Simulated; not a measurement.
# Au2Ti2O6, r2SCAN with spin-orbit coupling: a self-consistent calculation at fixed positions

Program: an electronic-structure code (development build), plane waves with its own PAW datasets. The cell is a known structure type with other elements put in, at an estimated volume. It was generated, and needn't be a real material.

## Input

Lengths are in Å, energies in eV and positions fractional. Keys for the starting density, mixing and convergence are left out.

```yaml
crystal:
  lattice:
    - [5.378257, 0.0, 0.0]
    - [-2.689129, 4.657714, 0.0]
    - [-2.689129, 1.552571, 4.964854]
  atoms:
    - { symbol: Au, position: [0.35543, 0.64457, 0.06629] }
    - { symbol: Au, position: [0.64457, 0.35543, 0.93371] }
    - { symbol: Ti, position: [0.14643, 0.85357, 0.43929] }
    - { symbol: Ti, position: [0.85357, 0.14643, 0.56071] }
    - { symbol: O, position: [0.56215, 0.77853, 0.73494] }
    - { symbol: O, position: [0.22147, 0.04868, 0.73494] }
    - { symbol: O, position: [0.95132, 0.43785, 0.73494] }
    - { symbol: O, position: [0.43785, 0.22147, 0.26506] }
    - { symbol: O, position: [0.77853, 0.95132, 0.26506] }
    - { symbol: O, position: [0.04868, 0.56215, 0.26506] }
kpoints:
  mp_grid: { grid: [4, 4, 4], shift: [0.0, 0.0, 0.0] }
magnetization:
  noncollinear: true
  spin_orbit: true
scf:
  occupations: { method: fermi_dirac }
hamiltonian:
  pseudopotentials: { kind: paw_fr }
  xc: r2scan
basis:
  ecutwfc: 500
```

## Result

- Free energy: -34695.9774 eV per cell, -3469.5977 eV per atom (its zero depends on the PAW datasets)
- Energy extrapolated to zero smearing: -34695.8394 eV per cell
- Valence electrons: 98
- k-points at the start of the run: 64 (the crystal's symmetry wasn't imposed)
- Spin: spinor wavefunctions, with every site's spin moment under 0.01 μB

Electrons near each atom are the smooth valence density's integral over a sphere (radii in Å: Au 1.40, Ti 1.40, O 0.95). The spheres may overlap, only waves up to 11 Å⁻¹ are summed, and the values aren't ionic charges.

| Atom | Electrons |
|---|---|
| Au 1 | 17.73 |
| Au 2 | 17.73 |
| Ti 3 | 11.21 |
| Ti 4 | 11.21 |
| O 5 | 5.65 |
| O 6 | 5.66 |
| O 7 | 5.66 |
| O 8 | 5.65 |
| O 9 | 5.66 |
| O 10 | 5.66 |

Long-wave Fourier components of the smooth valence density, as its integral over the cell times exp(-iG·r), in electrons:

| h k l | d, Å | Re | Im |
|---|---|---|---|
| 0 0 1 | 4.965 | 7.78 | 0.00 |
| 0 1 0 | 4.445 | -5.19 | 0.00 |
| 1 -1 -1 | 4.445 | -5.19 | 0.00 |
| 1 0 0 | 4.445 | -5.19 | 0.00 |
| 0 1 1 | 3.949 | -14.6 | 0.00 |
| 1 -1 0 | 3.949 | -14.6 | 0.00 |
| 1 0 -1 | 3.949 | -14.6 | 0.00 |
| 0 1 -1 | 2.908 | -29.5 | 0.00 |
| 1 -1 -2 | 2.908 | -29.5 | 0.00 |
| 1 0 1 | 2.908 | -29.5 | 0.00 |
| 1 -2 -1 | 2.689 | 22.2 | 0.00 |
| 1 1 0 | 2.689 | 22.2 | 0.00 |
| 2 -1 -1 | 2.689 | 22.2 | 0.00 |
| 0 1 2 | 2.510 | 0.76 | 0.00 |

A later search on this cell and these settings reached a state 8.0 meV per atom lower, so the state above isn't the ground state.
